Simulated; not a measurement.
# NiSnF6, PBE: a self-consistent calculation at fixed positions

Program: an electronic-structure code (development build), plane waves with its own PAW datasets. The cell matches entry 1537436 of the Crystallography Open Database, at 1.010 times its volume per atom.

## Input

Lengths are in Å, energies in eV and positions fractional. Keys for the starting density, mixing and convergence are left out.

```yaml
crystal:
  lattice:
    - [2.584486, 4.476458, 0.0]
    - [-2.584486, 4.476458, 0.0]
    - [-2.584486, 1.492149, 4.602782]
  atoms:
    - { symbol: Ni, position: [0.5, 0.0, 0.5] }
    - { symbol: Sn, position: [0.0, 0.0, 0.0] }
    - { symbol: F, position: [0.421, 0.56, 0.249] }
    - { symbol: F, position: [0.019, 0.172, 0.249] }
    - { symbol: F, position: [0.809, 0.77, 0.249] }
    - { symbol: F, position: [0.579, 0.44, 0.751] }
    - { symbol: F, position: [0.981, 0.828, 0.751] }
    - { symbol: F, position: [0.191, 0.23, 0.751] }
kpoints:
  mp_grid: { grid: [4, 5, 4], shift: [0.5, 0.0, 0.5] }
magnetization:
  spin_polarized: false
scf:
  occupations: { method: gaussian, width: 0.0467 }
  lower_state_search: "off"
hamiltonian:
  pseudopotentials: { kind: paw }
  xc: pbe
basis:
  ecutwfc: 420
```

## Result

- Free energy: -16711.4412 eV per cell, -2088.9302 eV per atom (its zero depends on the PAW datasets)
- Energy extrapolated to zero smearing: -16711.4192 eV per cell
- Valence electrons: 74
- k-points at the start of the run: 40
- Spin: not polarised

Electrons near each atom are the smooth valence density's integral over a sphere (radii in Å: Ni 1.38, Sn 1.40, F 0.96). The spheres may overlap, only waves up to 11 Å⁻¹ are summed, and the values aren't ionic charges.

| Atom | Electrons |
|---|---|
| Ni 1 | 16.55 |
| Sn 2 | 12.96 |
| F 3 | 6.69 |
| F 4 | 6.69 |
| F 5 | 6.69 |
| F 6 | 6.69 |
| F 7 | 6.69 |
| F 8 | 6.69 |

Long-wave Fourier components of the smooth valence density, as its integral over the cell times exp(-iG·r), in electrons:

| h k l | d, Å | Re | Im |
|---|---|---|---|
| 0 0 1 | 4.603 | -4.78 | 0.00 |
| 0 1 1 | 4.258 | 0.85 | 0.00 |
| 1 0 0 | 4.258 | 0.85 | 0.00 |
| 1 1 0 | 4.258 | 0.85 | 0.00 |
| 1 1 1 | 3.756 | 19.8 | 0.00 |
| 0 1 0 | 3.756 | 19.8 | 0.00 |
| 1 0 -1 | 3.756 | 19.8 | 0.00 |
| 0 1 2 | 2.734 | 23.7 | 0.00 |
| 1 0 1 | 2.734 | 23.7 | 0.00 |
| 1 1 -1 | 2.734 | 23.7 | 0.00 |
| 1 2 1 | 2.584 | 6.30 | 0.00 |
| 1 -1 -1 | 2.584 | 6.30 | 0.00 |
| 2 1 0 | 2.584 | 6.30 | 0.00 |
| 1 1 2 | 2.350 | -9.86 | 0.00 |

This state isn't known to be the ground state.
